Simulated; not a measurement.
# Ga3TaBa, a composed functional with spin-orbit coupling: a self-consistent calculation at fixed positions

Program: an electronic-structure code (development build), plane waves with its own PAW datasets. The cell is a crystal's, with a point defect. It was generated, and needn't be a real material.

## Input

Lengths are in Å, energies in eV and positions fractional. Keys for the starting density, mixing and convergence are left out.

```yaml
crystal:
  lattice:
    - [0.008578, 4.49774, -0.002075]
    - [4.492499, 0.008578, 0.003223]
    - [2.246719, 2.255619, -5.339243]
  atoms:
    - { symbol: Ga, position: [0.802028, 0.239124, 0.505687] }
    - { symbol: Ga, position: [0.249734, 0.765737, 0.475644] }
    - { symbol: Ta, position: [0.436395, 0.393528, 0.240549] }
    - { symbol: Ga, position: [0.605342, 0.613819, 0.776026] }
    - { symbol: Ba, position: [0.06556, 0.027815, 0.002127] }
kpoints:
  mp_grid: { grid: [3, 3, 2], shift: [0, 0, 0] }
magnetization:
  noncollinear: true
  spin_orbit: true
scf:
  occupations: { method: gaussian, width: 0.1052 }
hamiltonian:
  pseudopotentials: { kind: paw_fr }
  xc:
    exchange: pbe
    correlation: pbe
    exx: { coeff: 0.39, omega: 0.217 }
basis:
  ecutwfc: 420
```

## Result

The hybrid ran on the mesh above. Its free energy and density were then corrected to a 4×4×4 mesh, by adding the change that a PBE run showed between the two meshes.

- Free energy: -27227.1060 eV per cell, -5445.4212 eV per atom (its zero depends on the PAW datasets)
- Valence electrons: 62
- k-points at the start of the run: 10
- Spin: spinor wavefunctions, with every site's spin moment under 0.01 μB

Electrons near each atom are the smooth valence density's integral over a sphere (radii in Å: Ga 1.40, Ta 1.40, Ba 1.40). The spheres may overlap, only waves up to 11 Å⁻¹ are summed, and the values aren't ionic charges.

| Atom | Electrons |
|---|---|
| Ga 1 | 12.14 |
| Ga 2 | 12.18 |
| Ta 3 | 11.23 |
| Ga 4 | 12.19 |
| Ba 5 | 7.48 |

Long-wave Fourier components of the smooth valence density, as its integral over the cell times exp(-iG·r), in electrons:

| h k l | d, Å | Re | Im |
|---|---|---|---|
| 0 0 1 | 5.340 | -13.3 | -0.43 |
| 1 0 1 | 4.146 | -12.1 | -0.91 |
| 1 0 0 | 4.144 | -8.10 | 0.20 |
| 0 1 0 | 4.143 | -7.78 | 0.40 |
| 0 1 1 | 4.139 | -8.42 | -1.10 |
| 1 1 1 | 3.185 | 0.40 | -2.59 |
| 1 -1 0 | 3.172 | 1.64 | 0.49 |
| 1 0 2 | 2.793 | 18.5 | -5.92 |
| 0 1 -1 | 2.792 | 7.73 | 2.46 |
| 1 0 -1 | 2.790 | 7.69 | 1.36 |
| 0 1 2 | 2.788 | 9.55 | -4.22 |
| 1 1 0 | 2.736 | 23.7 | -8.04 |
| 1 1 2 | 2.735 | 17.9 | 0.67 |
| 1 -1 1 | 2.729 | 18.6 | 0.91 |

A later search on this cell and these settings reached a lower state, so the state above isn't the ground state.
